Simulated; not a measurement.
# Rb2YCrF6, a composed functional: a self-consistent calculation at fixed positions

Program: an electronic-structure code (development build), plane waves with its own PAW datasets. The cell is a known structure type with other elements put in, at an estimated volume. It was generated, and needn't be a real material.

## Input

Lengths are in Å, energies in eV and positions fractional. Keys for the starting density, mixing and convergence are left out.

```yaml
crystal:
  lattice:
    - [0.0, 4.200448, 4.200448]
    - [4.200448, 0.0, 4.200448]
    - [4.200448, 4.200448, 0.0]
  atoms:
    - { symbol: Rb, position: [0.25, 0.25, 0.25] }
    - { symbol: Rb, position: [0.75, 0.75, 0.75] }
    - { symbol: "Y", position: [0.5, 0.5, 0.5] }
    - { symbol: Cr, position: [0.0, 0.0, 0.0] }
    - { symbol: F, position: [0.77, 0.23, 0.23] }
    - { symbol: F, position: [0.23, 0.77, 0.23] }
    - { symbol: F, position: [0.23, 0.77, 0.77] }
    - { symbol: F, position: [0.77, 0.23, 0.77] }
    - { symbol: F, position: [0.23, 0.23, 0.77] }
    - { symbol: F, position: [0.77, 0.77, 0.23] }
kpoints:
  mp_grid: { grid: [4, 4, 4], shift: [0.0, 0.0, 0.0] }
magnetization:
  spin_polarized: false
scf:
  occupations: { method: fermi_dirac, width: 0.0762 }
  lower_state_search: "off"
hamiltonian:
  pseudopotentials: { kind: paw }
  xc: { exchange: rpbe, correlation: lda }
basis:
  ecutwfc: 420
```

## Result

- Free energy: -18866.4327 eV per cell, -1886.6433 eV per atom (its zero depends on the PAW datasets)
- Energy extrapolated to zero smearing: -18866.3520 eV per cell
- Valence electrons: 85
- k-points at the start of the run: 8
- Spin: not polarised

Electrons near each atom are the smooth valence density's integral over a sphere (radii in Å: Rb 1.40, Y 1.40, Cr 1.40, F 0.96). The spheres may overlap, only waves up to 11 Å⁻¹ are summed, and the values aren't ionic charges.

| Atom | Electrons |
|---|---|
| Rb 1 | 7.51 |
| Rb 2 | 7.51 |
| Y 3 | 9.07 |
| Cr 4 | 14.48 |
| F 5 | 6.79 |
| F 6 | 6.79 |
| F 7 | 6.79 |
| F 8 | 6.79 |
| F 9 | 6.79 |
| F 10 | 6.79 |

Long-wave Fourier components of the smooth valence density, as its integral over the cell times exp(-iG·r), in electrons:

| h k l | d, Å | Re | Im |
|---|---|---|---|
| 0 0 1 | 4.850 | 8.79 | 0.00 |
| 0 1 0 | 4.850 | 8.79 | 0.00 |
| 1 0 0 | 4.850 | 8.79 | 0.00 |
| 1 1 1 | 4.850 | 8.79 | 0.00 |
| 0 1 1 | 4.200 | 19.7 | 0.00 |
| 1 0 1 | 4.200 | 19.7 | 0.00 |
| 1 1 0 | 4.200 | 19.7 | 0.00 |
| 0 1 -1 | 2.970 | 12.7 | 0.00 |
| 1 0 -1 | 2.970 | 12.7 | 0.00 |
| 1 1 2 | 2.970 | 12.7 | 0.00 |
| 1 -1 0 | 2.970 | 12.7 | 0.00 |
| 1 2 1 | 2.970 | 12.7 | 0.00 |
| 2 1 1 | 2.970 | 12.7 | 0.00 |
| 0 1 2 | 2.533 | 2.92 | 0.00 |

This state isn't known to be the ground state.
